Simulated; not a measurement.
# Cr4O6, PBE: a self-consistent calculation at fixed positions

Program: an electronic-structure code (development build), plane waves with its own PAW datasets. The cell is strained, with displaced atoms. It was generated, and needn't be a real material.

## Input

Lengths are in Å, energies in eV and positions fractional. Keys for the starting density, mixing and convergence are left out.

```yaml
crystal:
  lattice:
    - [5.45042407, 0.03397621, -0.0351996]
    - [3.15406246, 4.67673262, -0.05700395]
    - [3.10952547, 1.68279681, 4.17470321]
  atoms:
    - { symbol: Cr, position: [0.10905371, 0.10677813, 0.0936483] }
    - { symbol: Cr, position: [0.40706235, 0.38814562, 0.40637965] }
    - { symbol: Cr, position: [0.90988974, 0.90147496, 0.90137206] }
    - { symbol: Cr, position: [0.59972304, 0.59959068, 0.60068581] }
    - { symbol: O, position: [0.69345686, 0.80729618, 0.25168114] }
    - { symbol: O, position: [0.25510701, 0.69702115, 0.80114636] }
    - { symbol: O, position: [0.8001785, 0.25825703, 0.6982656] }
    - { symbol: O, position: [0.29545503, 0.20877986, 0.75106873] }
    - { symbol: O, position: [0.7581578, 0.29302541, 0.1961038] }
    - { symbol: O, position: [0.17872133, 0.75115704, 0.31105334] }
kpoints:
  mp_grid: { grid: [4, 4, 4], shift: [0.0, 0.0, 0.5] }
magnetization:
  spin_polarized: false
scf:
  occupations: { method: fermi_dirac }
  lower_state_search: "off"
hamiltonian:
  pseudopotentials: { kind: paw }
  xc: pbe
basis:
  ecutwfc: 420
```

## Result

- Free energy: -16899.8734 eV per cell, -1689.9873 eV per atom (its zero depends on the PAW datasets)
- Energy extrapolated to zero smearing: -16899.7453 eV per cell
- Valence electrons: 92
- k-points at the start of the run: 32
- Spin: not polarised

Electrons near each atom are the smooth valence density's integral over a sphere (radii in Å: Cr 1.40, O 0.95). The spheres may overlap, only waves up to 11 Å⁻¹ are summed, and the values aren't ionic charges.

| Atom | Electrons |
|---|---|
| Cr 1 | 17.84 |
| Cr 2 | 17.50 |
| Cr 3 | 17.54 |
| Cr 4 | 17.99 |
| O 5 | 6.26 |
| O 6 | 6.38 |
| O 7 | 6.20 |
| O 8 | 6.48 |
| O 9 | 6.32 |
| O 10 | 6.02 |

Long-wave Fourier components of the smooth valence density, as its integral over the cell times exp(-iG·r), in electrons:

| h k l | d, Å | Re | Im |
|---|---|---|---|
| 1 1 1 | 4.648 | 0.76 | 0.44 |
| 0 1 0 | 4.343 | 0.11 | -1.37 |
| 0 0 1 | 4.208 | -0.19 | 0.80 |
| 1 0 0 | 4.195 | 0.41 | -0.53 |
| 0 1 1 | 3.781 | 22.0 | -1.49 |
| 1 1 0 | 3.770 | 21.4 | -0.02 |
| 1 0 1 | 3.719 | 23.4 | -1.04 |
| 1 2 1 | 2.814 | -36.9 | 1.06 |
| 1 1 2 | 2.720 | -34.9 | 0.97 |
| 2 1 1 | 2.709 | -34.6 | 1.11 |
| 0 1 -1 | 2.590 | 25.4 | 0.79 |
| 1 -1 0 | 2.587 | 25.3 | -1.19 |
| 1 0 -1 | 2.546 | 24.5 | -0.63 |
| 1 2 2 | 2.386 | -0.18 | 1.34 |

This state isn't known to be the ground state.
